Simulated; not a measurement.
# Sn3Pd3Mn3, a composed functional: a self-consistent calculation at fixed positions

Program: an electronic-structure code (development build), plane waves with its own PAW datasets. The cell is a known structure type with other elements put in, then strained and with its atoms displaced. It was generated, and needn't be a real material.

## Input

Lengths are in Å, energies in eV and positions fractional. Keys for the starting density, mixing and convergence are left out.

```yaml
crystal:
  lattice:
    - [3.54107, 6.136633, -0.032213]
    - [-3.591765, 6.165901, 0.054061]
    - [-0.046483, 0.006796, 3.84091]
  atoms:
    - { symbol: Sn, position: [0.3113, 0.330477, 0.995467] }
    - { symbol: Sn, position: [0.643228, 0.646505, 0.099863] }
    - { symbol: Sn, position: [0.00977, 0.066014, 0.462685] }
    - { symbol: Pd, position: [0.238304, 0.781542, 0.026355] }
    - { symbol: Pd, position: [0.736433, 0.026188, 0.963115] }
    - { symbol: Pd, position: [0.954548, 0.251362, 0.939545] }
    - { symbol: Mn, position: [0.588442, 0.415204, 0.474181] }
    - { symbol: Mn, position: [0.418669, 0.995472, 0.456562] }
    - { symbol: Mn, position: [0.061311, 0.543506, 0.571694] }
kpoints:
  mp_grid: { grid: [3, 3, 5], shift: [0.5, 0.0, 0.0] }
magnetization:
  spin_polarized: false
scf:
  occupations: { method: methfessel_paxton, width: 0.033 }
  lower_state_search: "off"
hamiltonian:
  pseudopotentials: { kind: paw }
  xc: { exchange: r2scan, correlation: pbe }
basis:
  ecutwfc: 500
```

## Result

- Free energy: -50771.5645 eV per cell, -5641.2849 eV per atom (its zero depends on the PAW datasets)
- Energy extrapolated to zero smearing: -50771.5645 eV per cell
- Valence electrons: 141
- k-points at the start of the run: 23
- Spin: not polarised

Electrons near each atom are the smooth valence density's integral over a sphere (radii in Å: Sn 1.40, Pd 1.40, Mn 1.40). The spheres may overlap, only waves up to 11 Å⁻¹ are summed, and the values aren't ionic charges.

| Atom | Electrons |
|---|---|
| Sn 1 | 12.46 |
| Sn 2 | 12.45 |
| Sn 3 | 12.91 |
| Pd 4 | 17.37 |
| Pd 5 | 17.22 |
| Pd 6 | 17.89 |
| Mn 7 | 14.29 |
| Mn 8 | 14.16 |
| Mn 9 | 14.20 |

Long-wave Fourier components of the smooth valence density, as its integral over the cell times exp(-iG·r), in electrons:

| h k l | d, Å | Re | Im |
|---|---|---|---|
| 0 1 0 | 6.191 | 5.65 | -11.6 |
| 1 1 0 | 6.151 | 13.0 | -8.19 |
| 1 0 0 | 6.148 | 4.44 | -2.52 |
| 0 0 1 | 3.840 | 14.1 | -1.77 |
| 1 2 0 | 3.567 | 5.51 | -1.07 |
| 1 -1 0 | 3.566 | -8.66 | 12.3 |
| 2 1 0 | 3.542 | 8.90 | 3.54 |
| 0 1 1 | 3.297 | 14.9 | -0.09 |
| 1 0 -1 | 3.285 | 4.84 | -9.53 |
| 1 1 1 | 3.262 | -1.78 | -1.31 |
| 1 1 -1 | 3.252 | 16.8 | 7.23 |
| 0 1 -1 | 3.231 | -2.26 | 5.00 |
| 1 0 1 | 3.229 | 3.34 | 17.8 |
| 0 2 0 | 3.096 | 12.1 | -1.76 |

This state isn't known to be the ground state.
